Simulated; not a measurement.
# Sr2NBr, a composed functional: a self-consistent calculation at fixed positions

Program: an electronic-structure code (development build), plane waves with its own PAW datasets. The cell matches entry 1528372 of the Crystallography Open Database, at 0.990 times its volume per atom.

## Input

Lengths are in Å, energies in eV and positions fractional. Keys for the starting density, mixing and convergence are left out.

```yaml
crystal:
  lattice:
    - [3.919169, 0.0, 0.0]
    - [-1.959584, 3.394102, 0.0]
    - [0.0, -2.262731, 7.254838]
  atoms:
    - { symbol: Sr, position: [0.2277, 0.4554, 0.6831] }
    - { symbol: Sr, position: [0.7723, 0.5446, 0.3169] }
    - { symbol: "N", position: [0.5, 0.0, 0.5] }
    - { symbol: Br, position: [0.0, 0.0, 0.0] }
kpoints:
  mp_grid: { grid: [5, 6, 3], shift: [0.0, 0.5, 0.0] }
magnetization:
  spin_polarized: false
scf:
  occupations: { method: fermi_dirac, width: 0.0123 }
  lower_state_search: "off"
hamiltonian:
  pseudopotentials: { kind: paw }
  xc: { exchange: { pbe: 0.42, rpw86: 0.58 }, correlation: lyp }
basis:
  ecutwfc: 420
```

## Result

- Free energy: -10326.2353 eV per cell, -2581.5588 eV per atom (its zero depends on the PAW datasets)
- Energy extrapolated to zero smearing: -10326.2353 eV per cell
- Valence electrons: 32
- k-points at the start of the run: 45
- Spin: not polarised

Electrons near each atom are the smooth valence density's integral over a sphere (radii in Å: Sr 1.40, N 1.02, Br 1.40). The spheres may overlap, only waves up to 11 Å⁻¹ are summed, and the values aren't ionic charges.

| Atom | Electrons |
|---|---|
| Sr 1 | 8.13 |
| Sr 2 | 8.13 |
| N 3 | 4.72 |
| Br 4 | 6.16 |

Long-wave Fourier components of the smooth valence density, as its integral over the cell times exp(-iG·r), in electrons:

| h k l | d, Å | Re | Im |
|---|---|---|---|
| 0 0 1 | 7.255 | -5.82 | 0.00 |
| 0 0 2 | 3.627 | 0.51 | 0.00 |
| 0 1 -1 | 3.354 | 0.97 | 0.00 |
| 1 0 0 | 3.354 | 0.97 | 0.00 |
| 1 -1 0 | 3.354 | 0.97 | 0.00 |
| 0 1 0 | 3.240 | -2.63 | 0.00 |
| 1 0 -1 | 3.240 | -2.63 | 0.00 |
| 1 -1 1 | 3.240 | -2.63 | 0.00 |
| 0 1 -2 | 2.880 | 13.8 | 0.00 |
| 1 0 1 | 2.880 | 13.8 | 0.00 |
| 1 -1 -1 | 2.880 | 13.8 | 0.00 |
| 0 1 1 | 2.677 | 4.29 | 0.00 |
| 1 0 -2 | 2.677 | 4.29 | 0.00 |
| 1 -1 2 | 2.677 | 4.29 | 0.00 |

This state isn't known to be the ground state.
